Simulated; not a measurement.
# As4Pa2, BLYP: a self-consistent calculation at fixed positions

Program: an electronic-structure code (development build), plane waves with its own PAW datasets. The cell is strained, with displaced atoms. It was generated, and needn't be a real material.

## Input

Lengths are in Å, energies in eV and positions fractional. Keys for the starting density, mixing and convergence are left out.

```yaml
crystal:
  lattice:
    - [4.125941, 0.099573, -0.025572]
    - [0.099573, 3.917374, 0.035466]
    - [-0.052376, 0.07264, 8.105339]
  atoms:
    - { symbol: As, position: [0.962813, 0.572503, 0.362491] }
    - { symbol: As, position: [0.544259, 0.003709, 0.6848] }
    - { symbol: As, position: [0.046311, 0.96943, 0.050991] }
    - { symbol: As, position: [0.418646, 0.487178, 0.008944] }
    - { symbol: Pa, position: [0.084338, 0.57944, 0.731012] }
    - { symbol: Pa, position: [0.430689, 0.923258, 0.310456] }
kpoints:
  mp_grid: { grid: [5, 5, 3], shift: [0.0, 0.5, 0.0] }
magnetization:
  spin_polarized: false
scf:
  occupations: { method: fermi_dirac }
  lower_state_search: "off"
hamiltonian:
  pseudopotentials: { kind: paw }
  xc: blyp
basis:
  ecutwfc: 420
```

## Result

- Free energy: -46828.2001 eV per cell, -7804.7000 eV per atom (its zero depends on the PAW datasets)
- Energy extrapolated to zero smearing: -46828.0906 eV per cell
- Valence electrons: 86
- k-points at the start of the run: 38
- Spin: not polarised

Electrons near each atom are the smooth valence density's integral over a sphere (radii in Å: As 1.40, Pa 1.40). The spheres may overlap, only waves up to 11 Å⁻¹ are summed, and the values aren't ionic charges.

| Atom | Electrons |
|---|---|
| As 1 | 14.64 |
| As 2 | 14.45 |
| As 3 | 14.34 |
| As 4 | 14.33 |
| Pa 5 | 9.87 |
| Pa 6 | 10.00 |

Long-wave Fourier components of the smooth valence density, as its integral over the cell times exp(-iG·r), in electrons:

| h k l | d, Å | Re | Im |
|---|---|---|---|
| 0 0 1 | 8.104 | 7.18 | -2.29 |
| 1 0 0 | 4.122 | 0.79 | -10.1 |
| 0 0 2 | 4.052 | -1.04 | -2.07 |
| 0 1 0 | 3.913 | 1.11 | 12.9 |
| 1 0 -1 | 3.694 | 0.58 | 0.26 |
| 1 0 1 | 3.654 | -2.42 | -20.7 |
| 0 1 1 | 3.550 | 4.37 | 1.34 |
| 0 1 -1 | 3.499 | -4.32 | -8.23 |
| 1 1 0 | 2.911 | -5.94 | 9.96 |
| 1 0 -2 | 2.909 | 4.99 | -13.9 |
| 1 0 2 | 2.870 | 1.54 | 2.62 |
| 0 1 2 | 2.841 | -10.8 | -20.4 |
| 0 1 -2 | 2.789 | -2.06 | 13.7 |
| 1 -1 0 | 2.770 | -7.49 | -3.81 |

This state isn't known to be the ground state.
